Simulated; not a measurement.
# Cu2Al2O4, r2SCAN: a self-consistent calculation at fixed positions

Program: an electronic-structure code (development build), plane waves with its own PAW datasets. The cell is strained, with displaced atoms. It was generated, and needn't be a real material.

## Input

Lengths are in Å, energies in eV and positions fractional. Keys for the starting density, mixing and convergence are left out.

```yaml
crystal:
  lattice:
    - [1.396519, 2.448137, -0.004949]
    - [-1.386204, 2.442182, 0.003894]
    - [-0.034945, -0.002407, 11.071463]
  atoms:
    - { symbol: Cu, position: [0.340406, 0.348887, 0.252164] }
    - { symbol: Cu, position: [0.65764, 0.669787, 0.753955] }
    - { symbol: Al, position: [0.000184, 0.992899, 0.99998] }
    - { symbol: Al, position: [0.983834, 0.003791, 0.49989] }
    - { symbol: O, position: [0.35944, 0.324297, 0.080098] }
    - { symbol: O, position: [0.645635, 0.66247, 0.587775] }
    - { symbol: O, position: [0.323924, 0.329662, 0.413068] }
    - { symbol: O, position: [0.66735, 0.669765, 0.915325] }
kpoints:
  mp_grid: { grid: [7, 7, 2], shift: [0.5, 0.5, 0.0] }
magnetization:
  spin_polarized: false
scf:
  occupations: { method: methfessel_paxton, width: 0.1116 }
  lower_state_search: "off"
hamiltonian:
  pseudopotentials: { kind: paw }
  xc: r2scan
basis:
  ecutwfc: 500
```

## Result

- Free energy: -16625.2219 eV per cell, -2078.1527 eV per atom (its zero depends on the PAW datasets)
- Energy extrapolated to zero smearing: -16625.2219 eV per cell
- Valence electrons: 68
- k-points at the start of the run: 50
- Spin: not polarised

Electrons near each atom are the smooth valence density's integral over a sphere (radii in Å: Cu 1.40, Al 1.40, O 0.95). The spheres may overlap, only waves up to 11 Å⁻¹ are summed, and the values aren't ionic charges.

| Atom | Electrons |
|---|---|
| Cu 1 | 19.08 |
| Cu 2 | 19.20 |
| Al 3 | 4.59 |
| Al 4 | 4.24 |
| O 5 | 5.96 |
| O 6 | 5.93 |
| O 7 | 5.96 |
| O 8 | 5.98 |

Long-wave Fourier components of the smooth valence density, as the integral over the cell of the density times exp(-iG·r), in electrons:

| h k l | d, Å | Re | Im |
|---|---|---|---|
| 0 0 1 | 11.071 | 0.40 | 0.18 |
| 0 0 2 | 5.536 | -20.4 | 1.47 |
| 0 0 3 | 3.690 | 0.42 | 0.04 |
| 0 0 4 | 2.768 | 19.7 | -2.36 |
| 1 1 0 | 2.445 | -17.9 | 0.40 |
| 1 0 0 | 2.423 | -22.4 | -0.10 |
| 0 1 0 | 2.414 | -21.0 | 0.64 |
| 1 1 -1 | 2.388 | -30.3 | 1.24 |
| 1 1 1 | 2.387 | 30.0 | -0.91 |
| 1 0 -1 | 2.370 | 27.5 | 1.26 |
| 1 0 1 | 2.364 | -28.2 | 0.77 |
| 0 1 1 | 2.361 | -28.2 | 1.49 |
| 0 1 -1 | 2.356 | 28.3 | -0.66 |
| 1 1 -2 | 2.237 | 7.14 | 1.05 |

This state isn't known to be the ground state.
